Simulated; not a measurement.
# Ce4Ir2Si6, PBE: a self-consistent calculation at fixed positions

Program: an electronic-structure code (development build), plane waves with its own PAW datasets. The cell is a known structure type with other elements put in, then strained and with its atoms displaced. It was generated, and needn't be a real material.

## Input

Lengths are in Å, energies in eV and positions fractional. Keys for the starting density, mixing and convergence are left out.

```yaml
crystal:
  lattice:
    - [7.886946, 0.078819, 0.10908]
    - [-3.875214, 7.114196, -0.230761]
    - [0.056492, -0.105382, 4.36715]
  atoms:
    - { symbol: Ce, position: [0.013998, 0.018818, 0.028064] }
    - { symbol: Ce, position: [0.545116, 0.030481, 0.98033] }
    - { symbol: Ce, position: [0.501012, 0.516677, 0.930115] }
    - { symbol: Ce, position: [0.010533, 0.500617, 0.009557] }
    - { symbol: Ir, position: [0.312503, 0.644316, 0.474266] }
    - { symbol: Ir, position: [0.677495, 0.333328, 0.47988] }
    - { symbol: Si, position: [0.214643, 0.38252, 0.522622] }
    - { symbol: Si, position: [0.833781, 0.18425, 0.438209] }
    - { symbol: Si, position: [0.65256, 0.822029, 0.533782] }
    - { symbol: Si, position: [0.811274, 0.664355, 0.486162] }
    - { symbol: Si, position: [0.176172, 0.805229, 0.543488] }
    - { symbol: Si, position: [0.30779, 0.145631, 0.479751] }
kpoints:
  mp_grid: { grid: [3, 3, 4], shift: [0.5, 0.5, 0.5] }
magnetization:
  spin_polarized: false
scf:
  occupations: { method: fermi_dirac }
  lower_state_search: "off"
hamiltonian:
  pseudopotentials: { kind: paw }
  xc: pbe
basis:
  ecutwfc: 420
```

## Result

- Free energy: -53992.8398 eV per cell, -4499.4033 eV per atom (its zero depends on the PAW datasets)
- Energy extrapolated to zero smearing: -53992.5073 eV per cell
- Valence electrons: 106
- k-points at the start of the run: 18
- Spin: not polarised

Electrons near each atom are the smooth valence density's integral over a sphere (radii in Å: Ce 1.40, Ir 1.40, Si 1.40). The spheres may overlap, only waves up to 11 Å⁻¹ are summed, and the values aren't ionic charges.

| Atom | Electrons |
|---|---|
| Ce 1 | 9.33 |
| Ce 2 | 9.36 |
| Ce 3 | 9.44 |
| Ce 4 | 9.36 |
| Ir 5 | 16.87 |
| Ir 6 | 16.33 |
| Si 7 | 4.83 |
| Si 8 | 4.03 |
| Si 9 | 3.75 |
| Si 10 | 3.72 |
| Si 11 | 4.05 |
| Si 12 | 3.51 |

Long-wave Fourier components of the smooth valence density, as its integral over the cell times exp(-iG·r), in electrons:

| h k l | d, Å | Re | Im |
|---|---|---|---|
| 0 1 0 | 7.146 | -15.7 | -2.19 |
| 1 0 0 | 6.964 | -10.3 | 0.27 |
| 1 -1 0 | 6.844 | -13.4 | 3.98 |
| 0 0 1 | 4.362 | -10.5 | -1.38 |
| 1 1 0 | 4.115 | 21.8 | 4.01 |
| 1 -2 0 | 4.041 | 21.3 | -5.07 |
| 2 -1 0 | 3.942 | 20.3 | -3.08 |
| 0 1 -1 | 3.807 | 14.4 | 0.03 |
| 1 -1 1 | 3.760 | 10.4 | 4.24 |
| 1 0 1 | 3.697 | 9.56 | -2.32 |
| 1 0 -1 | 3.696 | 9.29 | 5.24 |
| 0 1 1 | 3.644 | 11.2 | -1.72 |
| 1 -1 -1 | 3.602 | 9.95 | -2.06 |
| 0 2 0 | 3.573 | 9.87 | -6.49 |

This state isn't known to be the ground state.
